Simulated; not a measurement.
# Tl2F6CaMo, r2SCAN +U: a self-consistent calculation at fixed positions

Program: an electronic-structure code (development build), plane waves with its own PAW datasets. The cell is disordered. It was generated, and needn't be a real material.

## Input

Lengths are in Å, energies in eV and positions fractional. Keys for the starting density, mixing and convergence are left out.

```yaml
crystal:
  lattice:
    - [5.329461, 0.732991, -0.561542]
    - [-0.467842, 5.079958, -0.21102]
    - [-0.413458, -0.738745, 6.439714]
  atoms:
    - { symbol: Tl, position: [0.922596, 0.643636, 0.920965] }
    - { symbol: Tl, position: [0.687962, 0.188564, 0.079234] }
    - { symbol: F, position: [0.286587, 0.827978, 0.321668] }
    - { symbol: F, position: [0.279622, 0.778597, 0.771688] }
    - { symbol: F, position: [0.194716, 0.230907, 0.742385] }
    - { symbol: F, position: [0.45153, 0.769981, 0.053926] }
    - { symbol: F, position: [0.52996, 0.978737, 0.711563] }
    - { symbol: F, position: [0.746923, 0.266072, 0.60686] }
    - { symbol: Ca, position: [0.795709, 0.748769, 0.416086] }
    - { symbol: Mo, position: [0.304123, 0.336975, 0.395479] }
kpoints:
  mp_grid: { grid: [4, 4, 3], shift: [0.0, 0.5, 0.0] }
magnetization:
  spin_polarized: false
scf:
  occupations: { method: fermi_dirac }
  lower_state_search: "off"
hamiltonian:
  pseudopotentials: { kind: paw }
  xc: r2scan
  hubbard:
    projectors: all-electron-ortho-atomic
    sites: [{ species: Mo, l: d, u: 2.41, j: 0.66 }]
basis:
  ecutwfc: 500
```

## Result

- Free energy: -34555.4739 eV per cell, -3455.5474 eV per atom (its zero depends on the PAW datasets)
- Energy extrapolated to zero smearing: -34555.3999 eV per cell
- Valence electrons: 92
- k-points at the start of the run: 24
- Spin: not polarised

Electrons near each atom are the smooth valence density's integral over a sphere (radii in Å: Tl 1.40, F 0.96, Ca 1.40, Mo 1.40). The spheres may overlap, only waves up to 11 Å⁻¹ are summed, and the values aren't ionic charges.

| Atom | Electrons |
|---|---|
| Tl 1 | 11.14 |
| Tl 2 | 11.16 |
| F 3 | 6.66 |
| F 4 | 6.59 |
| F 5 | 6.61 |
| F 6 | 6.66 |
| F 7 | 6.62 |
| F 8 | 6.64 |
| Ca 9 | 8.22 |
| Mo 10 | 11.90 |

Eigenvalues of the Hubbard occupation matrices (for one spin):

- Mo 10 4d: 0.09 0.11 0.20 0.96 0.97

Long-wave Fourier components of the smooth valence density, as its integral over the cell times exp(-iG·r), in electrons:

| h k l | d, Å | Re | Im |
|---|---|---|---|
| 0 0 1 | 6.323 | -0.10 | 4.51 |
| 1 0 0 | 5.318 | -9.67 | -2.03 |
| 0 1 0 | 5.048 | 3.44 | 3.39 |
| 1 0 -1 | 4.476 | 0.76 | 3.29 |
| 0 1 -1 | 4.250 | -0.50 | 5.52 |
| 1 0 1 | 3.757 | 1.68 | 11.5 |
| 1 1 0 | 3.703 | -7.68 | 2.94 |
| 0 1 1 | 3.697 | 2.17 | 12.0 |
| 1 -1 0 | 3.621 | -14.8 | -1.58 |
| 1 1 -1 | 3.568 | -0.52 | 3.30 |
| 1 -1 -1 | 3.167 | -14.8 | 6.98 |
| 0 0 2 | 3.162 | -1.13 | 6.34 |
| 1 -1 1 | 3.118 | -12.2 | -8.13 |
| 1 0 -2 | 2.956 | -12.2 | 8.09 |

This state isn't known to be the ground state.
